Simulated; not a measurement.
# S8Yb4Cd2, RPBE: a self-consistent calculation at fixed positions

Program: an electronic-structure code (development build), plane waves with its own PAW datasets. The cell is strained, with displaced atoms. It was generated, and needn't be a real material.

## Input

Lengths are in Å, energies in eV and positions fractional. Keys for the starting density, mixing and convergence are left out.

```yaml
crystal:
  lattice:
    - [-0.08792, 5.819895, 5.722491]
    - [5.460956, 0.074057, 5.560514]
    - [5.505097, 5.702059, 0.029915]
  atoms:
    - { symbol: S, position: [0.391669, 0.359018, 0.372424] }
    - { symbol: S, position: [0.39484, 0.895769, 0.843426] }
    - { symbol: S, position: [0.398509, 0.362398, 0.850818] }
    - { symbol: S, position: [0.907876, 0.408461, 0.877435] }
    - { symbol: S, position: [0.882379, 0.323589, 0.40992] }
    - { symbol: S, position: [0.832695, 0.893754, 0.870216] }
    - { symbol: S, position: [0.359045, 0.913269, 0.355421] }
    - { symbol: S, position: [0.921821, 0.854562, 0.374308] }
    - { symbol: Yb, position: [0.6456, 0.640118, 0.617229] }
    - { symbol: Yb, position: [0.159182, 0.628292, 0.574536] }
    - { symbol: Yb, position: [0.622657, 0.655479, 0.102404] }
    - { symbol: Yb, position: [0.634367, 0.126597, 0.617811] }
    - { symbol: Cd, position: [0.001235, 0.01771, 0.976624] }
    - { symbol: Cd, position: [0.243422, 0.220712, 0.261672] }
kpoints:
  mp_grid: { grid: [3, 3, 3], shift: [0.5, 0.0, 0.0] }
magnetization:
  spin_polarized: false
scf:
  occupations: { method: cold, width: 0.1763 }
  lower_state_search: "off"
hamiltonian:
  pseudopotentials: { kind: paw }
  xc: rpbe
basis:
  ecutwfc: 420
```

## Result

- Free energy: -79012.7473 eV per cell, -5643.7677 eV per atom (its zero depends on the PAW datasets)
- Energy extrapolated to zero smearing: -79013.0228 eV per cell
- Valence electrons: 184
- k-points at the start of the run: 14
- Spin: not polarised

Electrons near each atom are the smooth valence density's integral over a sphere (radii in Å: S 1.32, Yb 1.40, Cd 1.40). The spheres may overlap, only waves up to 11 Å⁻¹ are summed, and the values aren't ionic charges.

| Atom | Electrons |
|---|---|
| S 1 | 5.34 |
| S 2 | 5.38 |
| S 3 | 5.30 |
| S 4 | 5.36 |
| S 5 | 5.38 |
| S 6 | 5.39 |
| S 7 | 5.87 |
| S 8 | 5.39 |
| Yb 9 | 21.90 |
| Yb 10 | 22.05 |
| Yb 11 | 22.01 |
| Yb 12 | 22.14 |
| Cd 13 | 18.64 |
| Cd 14 | 19.24 |

Long-wave Fourier components of the smooth valence density, as its integral over the cell times exp(-iG·r), in electrons:

| h k l | d, Å | Re | Im |
|---|---|---|---|
| 1 0 0 | 6.635 | -12.9 | 11.7 |
| 1 1 1 | 6.496 | -16.1 | -18.5 |
| 0 0 1 | 6.456 | -19.0 | 12.1 |
| 0 1 0 | 6.386 | -1.97 | 12.6 |
| 1 0 1 | 5.721 | -10.9 | 2.61 |
| 1 1 0 | 5.623 | -3.82 | -5.01 |
| 0 1 1 | 5.526 | 4.67 | -0.15 |
| 2 1 1 | 4.080 | 31.4 | 4.91 |
| 1 -1 0 | 3.989 | 30.4 | 5.42 |
| 1 0 -1 | 3.988 | 33.6 | 8.60 |
| 1 1 2 | 3.960 | 29.3 | 9.46 |
| 0 1 -1 | 3.945 | 29.3 | 0.73 |
| 1 2 1 | 3.896 | 30.6 | 10.2 |
| 2 0 1 | 3.481 | 44.8 | 32.8 |

This state isn't known to be the ground state.
